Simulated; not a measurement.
# F6KAgCs2, PBE: a self-consistent calculation at fixed positions

Program: an electronic-structure code (development build), plane waves with its own PAW datasets. The cell matches entry 1509285 of the Crystallography Open Database, at 0.995 times its volume per atom.

## Input

Lengths are in Å, energies in eV and positions fractional. Keys for the starting density, mixing and convergence are left out.

```yaml
crystal:
  lattice:
    - [0.0, 4.579369, 4.579369]
    - [4.579369, 0.0, 4.579369]
    - [4.579369, 4.579369, 0.0]
  atoms:
    - { symbol: F, position: [0.77, 0.23, 0.23] }
    - { symbol: F, position: [0.23, 0.77, 0.23] }
    - { symbol: F, position: [0.23, 0.77, 0.77] }
    - { symbol: F, position: [0.77, 0.23, 0.77] }
    - { symbol: F, position: [0.23, 0.23, 0.77] }
    - { symbol: F, position: [0.77, 0.77, 0.23] }
    - { symbol: K, position: [0.5, 0.5, 0.5] }
    - { symbol: Ag, position: [0.0, 0.0, 0.0] }
    - { symbol: Cs, position: [0.25, 0.25, 0.25] }
    - { symbol: Cs, position: [0.75, 0.75, 0.75] }
kpoints:
  mp_grid: { grid: [4, 4, 4], shift: [0.0, 0.0, 0.0] }
magnetization:
  spin_polarized: false
scf:
  occupations: { method: fermi_dirac, width: 0.1305 }
  lower_state_search: "off"
hamiltonian:
  pseudopotentials: { kind: paw }
  xc: pbe
basis:
  ecutwfc: 420
```

## Result

- Free energy: -25324.6360 eV per cell, -2532.4636 eV per atom (its zero depends on the PAW datasets)
- Energy extrapolated to zero smearing: -25324.4625 eV per cell
- Valence electrons: 88
- k-points at the start of the run: 8
- Spin: not polarised

Electrons near each atom are the smooth valence density's integral over a sphere (radii in Å: F 0.96, K 1.40, Ag 1.40, Cs 1.40). The spheres may overlap, only waves up to 11 Å⁻¹ are summed, and the values aren't ionic charges.

| Atom | Electrons |
|---|---|
| F 1 | 6.65 |
| F 2 | 6.65 |
| F 3 | 6.65 |
| F 4 | 6.65 |
| F 5 | 6.65 |
| F 6 | 6.65 |
| K 7 | 7.95 |
| Ag 8 | 18.07 |
| Cs 9 | 6.69 |
| Cs 10 | 6.69 |

Long-wave Fourier components of the smooth valence density, as its integral over the cell times exp(-iG·r), in electrons:

| h k l | d, Å | Re | Im |
|---|---|---|---|
| 0 0 1 | 5.288 | 13.9 | 0.00 |
| 0 1 0 | 5.288 | 13.9 | 0.00 |
| 1 0 0 | 5.288 | 13.9 | 0.00 |
| 1 1 1 | 5.288 | 13.9 | 0.00 |
| 0 1 1 | 4.579 | 24.6 | 0.00 |
| 1 0 1 | 4.579 | 24.6 | 0.00 |
| 1 1 0 | 4.579 | 24.6 | 0.00 |
| 0 1 -1 | 3.238 | 14.7 | 0.00 |
| 1 0 -1 | 3.238 | 14.7 | 0.00 |
| 1 1 2 | 3.238 | 14.7 | 0.00 |
| 1 2 1 | 3.238 | 14.7 | 0.00 |
| 1 -1 0 | 3.238 | 14.7 | 0.00 |
| 2 1 1 | 3.238 | 14.7 | 0.00 |
| 0 1 2 | 2.761 | 5.77 | 0.00 |

This state isn't known to be the ground state.
